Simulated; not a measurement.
# Ir2O6Sr2, PBE: a self-consistent calculation at fixed positions

Program: an electronic-structure code (development build), plane waves with its own PAW datasets. The cell is a known structure type with other elements put in, at an estimated volume. It was generated, and needn't be a real material.

## Input

Lengths are in Å, energies in eV and positions fractional. Keys for the starting density, mixing and convergence are left out.

```yaml
crystal:
  lattice:
    - [2.784263, 4.822482, 0.0]
    - [-2.784263, 4.822482, 0.0]
    - [0.0, -3.214988, 5.264455]
  atoms:
    - { symbol: Ir, position: [0.14183, 0.14183, 0.42549] }
    - { symbol: Ir, position: [0.85817, 0.85817, 0.57451] }
    - { symbol: O, position: [0.44695, 0.71405, 0.2295] }
    - { symbol: O, position: [0.0685, 0.44695, 0.2295] }
    - { symbol: O, position: [0.71405, 0.0685, 0.2295] }
    - { symbol: O, position: [0.55305, 0.28595, 0.7705] }
    - { symbol: O, position: [0.9315, 0.55305, 0.7705] }
    - { symbol: O, position: [0.28595, 0.9315, 0.7705] }
    - { symbol: Sr, position: [0.35471, 0.35471, 0.06413] }
    - { symbol: Sr, position: [0.64529, 0.64529, 0.93587] }
kpoints:
  mp_grid: { grid: [4, 4, 4], shift: [0.0, 0.0, 0.0] }
magnetization:
  spin_polarized: false
scf:
  occupations: { method: gaussian, width: 0.1627 }
  lower_state_search: "off"
hamiltonian:
  pseudopotentials: { kind: paw }
  xc: pbe
basis:
  ecutwfc: 420
```

## Result

- Free energy: -34350.2197 eV per cell, -3435.0220 eV per atom (its zero depends on the PAW datasets)
- Energy extrapolated to zero smearing: -34350.1543 eV per cell
- Valence electrons: 90
- k-points at the start of the run: 14
- Spin: not polarised

Electrons near each atom are the smooth valence density's integral over a sphere (radii in Å: Ir 1.40, O 0.95, Sr 1.40). The spheres may overlap, only waves up to 11 Å⁻¹ are summed, and the values aren't ionic charges.

| Atom | Electrons |
|---|---|
| Ir 1 | 15.25 |
| Ir 2 | 15.25 |
| O 3 | 5.56 |
| O 4 | 5.56 |
| O 5 | 5.56 |
| O 6 | 5.56 |
| O 7 | 5.56 |
| O 8 | 5.56 |
| Sr 9 | 9.00 |
| Sr 10 | 9.00 |

Long-wave Fourier components of the smooth valence density, as its integral over the cell times exp(-iG·r), in electrons:

| h k l | d, Å | Re | Im |
|---|---|---|---|
| 0 0 1 | 5.264 | -6.72 | 0.00 |
| 1 0 0 | 4.612 | 5.19 | 0.00 |
| 0 1 0 | 4.612 | 5.19 | 0.00 |
| 1 1 -1 | 4.612 | 5.19 | 0.00 |
| 1 0 -1 | 4.116 | -11.1 | 0.00 |
| 0 1 -1 | 4.116 | -11.1 | 0.00 |
| 1 1 0 | 4.116 | -11.1 | 0.00 |
| 0 1 1 | 3.055 | -24.8 | 0.00 |
| 1 0 1 | 3.055 | -24.8 | 0.00 |
| 1 1 -2 | 3.055 | -24.8 | 0.00 |
| 1 -1 0 | 2.784 | 14.7 | 0.00 |
| 2 1 -1 | 2.784 | 14.7 | 0.00 |
| 1 2 -1 | 2.784 | 14.7 | 0.00 |
| 0 1 -2 | 2.642 | -1.67 | 0.00 |

This state isn't known to be the ground state.
